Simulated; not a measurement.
# Zn8O8, a composed functional: a self-consistent calculation at fixed positions

Program: an electronic-structure code (development build), plane waves with its own PAW datasets. The cell is a slab in vacuum. It was generated, and needn't be a real material.

## Input

Lengths are in Å, energies in eV and positions fractional. Keys for the starting density, mixing and convergence are left out.

```yaml
crystal:
  lattice:
    - [5.233189, 0.0, 0.0]
    - [-0.137256, -5.571521, 0.0]
    - [0.0, 0.0, 21.97412193]
  atoms:
    - { symbol: Zn, position: [0.001541, 0.578232, 0.38994871] }
    - { symbol: Zn, position: [0.006071, 0.091934, 0.47256871] }
    - { symbol: Zn, position: [0.975208, 0.572189, 0.5348873] }
    - { symbol: Zn, position: [0.051332, 0.06803, 0.60958876] }
    - { symbol: Zn, position: [0.535778, 0.980253, 0.38681864] }
    - { symbol: Zn, position: [0.500183, 0.340919, 0.4592153] }
    - { symbol: Zn, position: [0.522932, 0.879282, 0.52794918] }
    - { symbol: Zn, position: [0.487556, 0.382601, 0.6015852] }
    - { symbol: O, position: [0.402157, 0.576684, 0.38951186] }
    - { symbol: O, position: [0.38156, 0.096762, 0.46280296] }
    - { symbol: O, position: [0.380604, 0.538532, 0.54283452] }
    - { symbol: O, position: [0.402451, 0.067199, 0.61318136] }
    - { symbol: O, position: [0.888957, 0.931992, 0.39612779] }
    - { symbol: O, position: [0.866496, 0.389903, 0.46941394] }
    - { symbol: O, position: [0.863724, 0.913878, 0.53101203] }
    - { symbol: O, position: [0.896683, 0.387471, 0.612873] }
kpoints:
  mp_grid: { grid: [4, 3, 1], shift: [0.5, 0.0, 0.0] }
magnetization:
  spin_polarized: false
scf:
  occupations: { method: fermi_dirac, width: 0.0949 }
  lower_state_search: "off"
hamiltonian:
  pseudopotentials: { kind: paw }
  xc: { exchange: r2scan, correlation: pbe }
efield:
  axis: 3
  dipole_correction: true
  amplitude: -0.062
basis:
  ecutwfc: 500
```

## Result

- Free energy: -31143.4816 eV per cell, -1946.4676 eV per atom (its zero depends on the PAW datasets)
- Energy extrapolated to zero smearing: -31143.4801 eV per cell
- Valence electrons: 144
- k-points at the start of the run: 6
- Spin: not polarised

Electrons near each atom are the smooth valence density's integral over a sphere (radii in Å: Zn 1.40, O 0.95). The spheres may overlap, only waves up to 11 Å⁻¹ are summed, and the values aren't ionic charges.

| Atom | Electrons |
|---|---|
| Zn 1 | 11.00 |
| Zn 2 | 12.47 |
| Zn 3 | 11.79 |
| Zn 4 | 11.54 |
| Zn 5 | 11.37 |
| Zn 6 | 13.26 |
| Zn 7 | 11.80 |
| Zn 8 | 12.42 |
| O 9 | 5.54 |
| O 10 | 6.08 |
| O 11 | 5.82 |
| O 12 | 5.71 |
| O 13 | 5.67 |
| O 14 | 5.82 |
| O 15 | 5.85 |
| O 16 | 5.62 |

Long-wave Fourier components of the smooth valence density, as its integral over the cell times exp(-iG·r), in electrons:

| h k l | d, Å | Re | Im |
|---|---|---|---|
| 0 0 1 | 21.974 | -125 | -0.46 |
| 0 0 2 | 10.987 | 77.4 | 0.44 |
| 0 0 3 | 7.325 | -22.6 | 0.15 |
| 0 1 0 | 5.572 | 4.73 | -11.5 |
| 0 0 4 | 5.494 | -16.9 | -0.97 |
| 0 1 1 | 5.401 | 6.37 | 9.56 |
| 0 1 -1 | 5.401 | -14.0 | 10.3 |
| 1 0 0 | 5.232 | -1.49 | 2.13 |
| 1 0 1 | 5.089 | 4.54 | -1.07 |
| 1 0 -1 | 5.089 | -2.20 | -3.92 |
| 0 1 2 | 4.969 | -10.8 | -4.50 |
| 0 1 -2 | 4.969 | 14.2 | -7.38 |
| 1 0 2 | 4.723 | -5.29 | 1.50 |
| 1 0 -2 | 4.723 | 4.69 | 5.24 |

This state isn't known to be the ground state.
